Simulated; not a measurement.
# VOCl4, PBE +U: a self-consistent calculation at fixed positions

Program: an electronic-structure code (development build), plane waves with its own PAW datasets. The cell is a known structure type with other elements put in, then strained and with its atoms displaced. It was generated, and needn't be a real material.

## Input

Lengths are in Å, energies in eV and positions fractional. Keys for the starting density, mixing and convergence are left out.

```yaml
crystal:
  lattice:
    - [-0.000473, 0.004751, 4.001313]
    - [4.279088, -4.260501, 1.995113]
    - [4.242328, 4.223268, -1.996116]
  atoms:
    - { symbol: V, position: [0.005026, 0.012269, 0.995745] }
    - { symbol: O, position: [0.56352, 0.9938, 0.998382] }
    - { symbol: Cl, position: [0.362499, 0.8008, 0.297183] }
    - { symbol: Cl, position: [0.135844, 0.666915, 0.820798] }
    - { symbol: Cl, position: [0.791977, 0.210354, 0.642532] }
    - { symbol: Cl, position: [0.021449, 0.307123, 0.184024] }
kpoints:
  mp_grid: { grid: [5, 3, 3], shift: [0.5, 0.5, 0.0] }
magnetization:
  spin_polarized: true
scf:
  occupations: { method: fermi_dirac }
hamiltonian:
  pseudopotentials: { kind: paw }
  xc: pbe
  hubbard:
    projectors: all-electron-ortho-atomic
    sites: [{ species: V, l: d, u: 3.08, j: 0.77 }]
basis:
  ecutwfc: 420
```

## Result

- Free energy: -7798.2416 eV per cell, -1299.7069 eV per atom (its zero depends on the PAW datasets)
- Energy extrapolated to zero smearing: -7798.1536 eV per cell
- Valence electrons: 47
- k-points at the start of the run: 23
- Spin: collinear
- Total spin moment of the cell: about -0.8 μB

Electrons near each atom are the smooth valence density's integral over a sphere (radii in Å: V 1.40, O 0.95, Cl 1.28). The spheres may overlap, only waves up to 11 Å⁻¹ are summed, and the values aren't ionic charges. The spin moments are the program's own, from other spheres that don't overlap.

| Atom | Electrons | Spin moment, μB |
|---|---|---|
| V 1 | 12.72 | 0.18 |
| O 2 | 5.52 | -0.16 |
| Cl 3 | 6.11 | -0.19 |
| Cl 4 | 6.07 | -0.25 |
| Cl 5 | 6.06 | -0.17 |
| Cl 6 | 6.18 | -0.07 |

Eigenvalues of the Hubbard occupation matrices (spin up; spin down):

- V 1 3d: 0.27 0.36 0.36 0.38 0.44; 0.22 0.27 0.28 0.35 0.42

Long-wave Fourier components of the smooth valence density, as its integral over the cell times exp(-iG·r), in electrons:

| h k l | d, Å | Re | Im |
|---|---|---|---|
| 0 1 0 | 6.040 | 15.1 | -1.18 |
| 0 0 1 | 5.988 | 16.2 | -0.70 |
| 0 1 1 | 4.261 | 12.2 | 0.16 |
| 0 1 -1 | 4.244 | 11.8 | 1.94 |
| 1 0 0 | 3.623 | 10.1 | -1.28 |
| 1 0 -1 | 3.622 | 11.7 | -3.98 |
| 1 1 0 | 3.622 | 10.4 | -2.70 |
| 1 1 -1 | 3.616 | 11.5 | -2.46 |
| 0 2 0 | 3.020 | 2.10 | -1.24 |
| 0 0 2 | 2.994 | 4.31 | -0.87 |
| 1 -1 -1 | 2.765 | 1.65 | 3.13 |
| 1 -1 0 | 2.763 | -5.15 | 7.11 |
| 1 2 0 | 2.762 | 2.20 | -0.61 |
| 1 2 -1 | 2.757 | -5.28 | 5.15 |

This state isn't known to be the ground state.
